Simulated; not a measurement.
# Mn2Al2As2, LDA with spin-orbit coupling: a self-consistent calculation at fixed positions

Program: an electronic-structure code (development build), plane waves with its own PAW datasets. The cell is a known structure type with other elements put in, at an estimated volume. It was generated, and needn't be a real material.

## Input

Lengths are in Å, energies in eV and positions fractional. Keys for the starting density, mixing and convergence are left out.

```yaml
crystal:
  lattice:
    - [3.717907, 0.0, 0.0]
    - [0.0, 3.717907, 0.0]
    - [0.0, 0.0, 6.475871]
  atoms:
    - { symbol: Mn, position: [0.0, 0.5, 0.351] }
    - { symbol: Mn, position: [0.5, 0.0, 0.649] }
    - { symbol: Al, position: [0.0, 0.0, 0.0] }
    - { symbol: Al, position: [0.5, 0.5, 0.0] }
    - { symbol: As, position: [0.0, 0.5, 0.727] }
    - { symbol: As, position: [0.5, 0.0, 0.273] }
kpoints:
  mp_grid: { grid: [5, 5, 3], shift: [0.5, 0.5, 0.0] }
magnetization:
  noncollinear: true
  spin_orbit: true
scf:
  occupations: { method: fermi_dirac }
hamiltonian:
  pseudopotentials: { kind: paw_fr }
  xc: lda
basis:
  ecutwfc: 420
```

## Result

- Free energy: -18253.7448 eV per cell, -3042.2908 eV per atom (its zero depends on the PAW datasets)
- Energy extrapolated to zero smearing: -18253.5977 eV per cell
- Valence electrons: 66
- k-points at the start of the run: 12
- Spin: spinor wavefunctions, with every site's spin moment under 0.01 μB

Electrons near each atom are the smooth valence density's integral over a sphere (radii in Å: Mn 1.40, Al 1.40, As 1.40). The spheres may overlap, only waves up to 11 Å⁻¹ are summed, and the values aren't ionic charges.

| Atom | Electrons |
|---|---|
| Mn 1 | 14.44 |
| Mn 2 | 14.44 |
| Al 3 | 2.46 |
| Al 4 | 2.46 |
| As 5 | 14.41 |
| As 6 | 14.41 |

Long-wave Fourier components of the smooth valence density, as its integral over the cell times exp(-iG·r), in electrons:

| h k l | d, Å | Re | Im |
|---|---|---|---|
| 0 0 1 | 6.476 | -15.9 | 0.00 |
| 0 0 2 | 3.238 | -25.3 | 0.00 |
| 0 1 1 | 3.224 | 0.00 | -3.26 |
| 0 1 -1 | 3.224 | 0.00 | 3.26 |
| 1 0 1 | 3.224 | 0.00 | 3.26 |
| 1 0 -1 | 3.224 | 0.00 | -3.26 |
| 1 1 0 | 2.629 | -37.0 | 0.00 |
| 1 -1 0 | 2.629 | -37.0 | 0.00 |
| 0 1 2 | 2.442 | 0.00 | -12.3 |
| 0 1 -2 | 2.442 | 0.00 | 12.3 |
| 1 0 2 | 2.442 | 0.00 | 12.3 |
| 1 0 -2 | 2.442 | 0.00 | -12.3 |
| 1 1 1 | 2.436 | 13.2 | 0.00 |
| 1 1 -1 | 2.436 | 13.2 | 0.00 |

A later search on this cell and these settings reached a lower state, so the state above isn't the ground state.
